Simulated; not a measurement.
# NaNb2Co, PBE: a self-consistent calculation at fixed positions

Program: an electronic-structure code (development build), plane waves with its own PAW datasets. The cell is a known structure type with other elements put in, at an estimated volume. It was generated, and needn't be a real material.

## Input

Lengths are in Å, energies in eV and positions fractional. Keys for the starting density, mixing and convergence are left out.

```yaml
crystal:
  lattice:
    - [3.421348, 0.0, 0.0]
    - [-1.710674, 2.962977, 0.0]
    - [0.0, -1.975314, 5.717708]
  atoms:
    - { symbol: Na, position: [0.0, 0.0, 0.0] }
    - { symbol: Nb, position: [0.234, 0.468, 0.702] }
    - { symbol: Nb, position: [0.766, 0.532, 0.298] }
    - { symbol: Co, position: [0.5, 0.0, 0.5] }
kpoints:
  mp_grid: { grid: [6, 6, 3], shift: [0.0, 0.5, 0.5] }
magnetization:
  spin_polarized: false
scf:
  occupations: { method: fermi_dirac }
  lower_state_search: "off"
hamiltonian:
  pseudopotentials: { kind: paw }
  xc: pbe
basis:
  ecutwfc: 420
```

## Result

- Free energy: -15712.2127 eV per cell, -3928.0532 eV per atom (its zero depends on the PAW datasets)
- Energy extrapolated to zero smearing: -15712.1591 eV per cell
- Valence electrons: 52
- k-points at the start of the run: 33
- Spin: not polarised

Electrons near each atom are the smooth valence density's integral over a sphere (radii in Å: Na 1.40, Nb 1.40, Co 1.39). The spheres may overlap, only waves up to 11 Å⁻¹ are summed, and the values aren't ionic charges.

| Atom | Electrons |
|---|---|
| Na 1 | 9.00 |
| Nb 2 | 11.77 |
| Nb 3 | 11.77 |
| Co 4 | 18.15 |

Long-wave Fourier components of the smooth valence density, as its integral over the cell times exp(-iG·r), in electrons:

| h k l | d, Å | Re | Im |
|---|---|---|---|
| 0 0 1 | 5.718 | -13.9 | 0.00 |
| 1 0 0 | 2.920 | -4.64 | 0.00 |
| 1 -1 0 | 2.920 | -4.64 | 0.00 |
| 0 1 -1 | 2.920 | -4.64 | 0.00 |
| 0 0 2 | 2.859 | 8.31 | 0.00 |
| 0 1 0 | 2.801 | 6.25 | 0.00 |
| 1 0 -1 | 2.801 | 6.26 | 0.00 |
| 1 -1 1 | 2.801 | 6.26 | 0.00 |
| 0 1 -2 | 2.438 | 26.6 | 0.00 |
| 1 0 1 | 2.438 | 26.6 | 0.00 |
| 1 -1 -1 | 2.438 | 26.6 | 0.00 |
| 1 0 -2 | 2.242 | -0.23 | 0.00 |
| 1 -1 2 | 2.242 | -0.23 | 0.00 |
| 0 1 1 | 2.242 | -0.23 | 0.00 |

This state isn't known to be the ground state.
